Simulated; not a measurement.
# Er2B6V2, a composed functional: a self-consistent calculation at fixed positions

Program: an electronic-structure code (development build), plane waves with its own PAW datasets. The cell is a slab in vacuum. It was generated, and needn't be a real material.

## Input

Lengths are in Å, energies in eV and positions fractional. Keys for the starting density, mixing and convergence are left out.

```yaml
crystal:
  lattice:
    - [5.247235, 0.0, 0.0]
    - [0.015401, -3.086649, 0.0]
    - [0.0, 0.0, 22.14985035]
  atoms:
    - { symbol: Er, position: [0.693994, 0.276686, 0.47104222] }
    - { symbol: Er, position: [0.019068, 0.753033, 0.60207657] }
    - { symbol: B, position: [0.358336, 0.26416, 0.38374977] }
    - { symbol: B, position: [0.548542, 0.775737, 0.38981287] }
    - { symbol: V, position: [0.491733, 0.225098, 0.61625023] }
    - { symbol: V, position: [0.228883, 0.707647, 0.46284434] }
    - { symbol: B, position: [0.073753, 0.224156, 0.39370262] }
    - { symbol: B, position: [0.889472, 0.797678, 0.39462886] }
    - { symbol: B, position: [0.280467, 0.245358, 0.54579447] }
    - { symbol: B, position: [0.422171, 0.794063, 0.54779682] }
kpoints:
  mp_grid: { grid: [4, 6, 1], shift: [0.0, 0.5, 0.0] }
magnetization:
  spin_polarized: false
scf:
  occupations: { method: fermi_dirac }
hamiltonian:
  pseudopotentials: { kind: paw }
  xc: { exchange: r2scan, correlation: pbesol }
efield:
  axis: 3
  dipole_correction: true
  amplitude: 0.251
basis:
  ecutwfc: 500
```

## Result

- Free energy: -30997.2200 eV per cell, -3099.7220 eV per atom (its zero depends on the PAW datasets)
- Energy extrapolated to zero smearing: -30996.8239 eV per cell
- Valence electrons: 88
- k-points at the start of the run: 12
- Spin: not polarised

Electrons near each atom are the smooth valence density's integral over a sphere (radii in Å: Er 1.40, B 1.15, V 1.40). The spheres may overlap, only waves up to 11 Å⁻¹ are summed, and the values aren't ionic charges.

| Atom | Electrons |
|---|---|
| Er 1 | 20.31 |
| Er 2 | 20.24 |
| B 3 | 3.26 |
| B 4 | 3.02 |
| V 5 | 12.44 |
| V 6 | 12.50 |
| B 7 | 3.44 |
| B 8 | 3.08 |
| B 9 | 3.56 |
| B 10 | 3.46 |

Long-wave Fourier components of the smooth valence density, as its integral over the cell times exp(-iG·r), in electrons:

| h k l | d, Å | Re | Im |
|---|---|---|---|
| 0 0 1 | 22.150 | -75.8 | 8.82 |
| 0 0 2 | 11.075 | 45.2 | -11.5 |
| 0 0 3 | 7.383 | -10.9 | 5.36 |
| 0 0 4 | 5.537 | -12.9 | 7.78 |
| 1 0 0 | 5.247 | 0.13 | -0.39 |
| 1 0 1 | 5.106 | 3.37 | 3.20 |
| 1 0 -1 | 5.106 | -2.40 | -4.43 |
| 1 0 2 | 4.742 | -7.53 | -3.65 |
| 1 0 -2 | 4.742 | 2.80 | 9.90 |
| 0 0 5 | 4.430 | 19.6 | -22.8 |
| 1 0 3 | 4.277 | 11.8 | 2.18 |
| 1 0 -3 | 4.277 | -1.08 | -14.0 |
| 1 0 4 | 3.809 | -15.2 | 0.49 |
| 1 0 -4 | 3.809 | -2.05 | 14.9 |

This state isn't known to be the ground state.
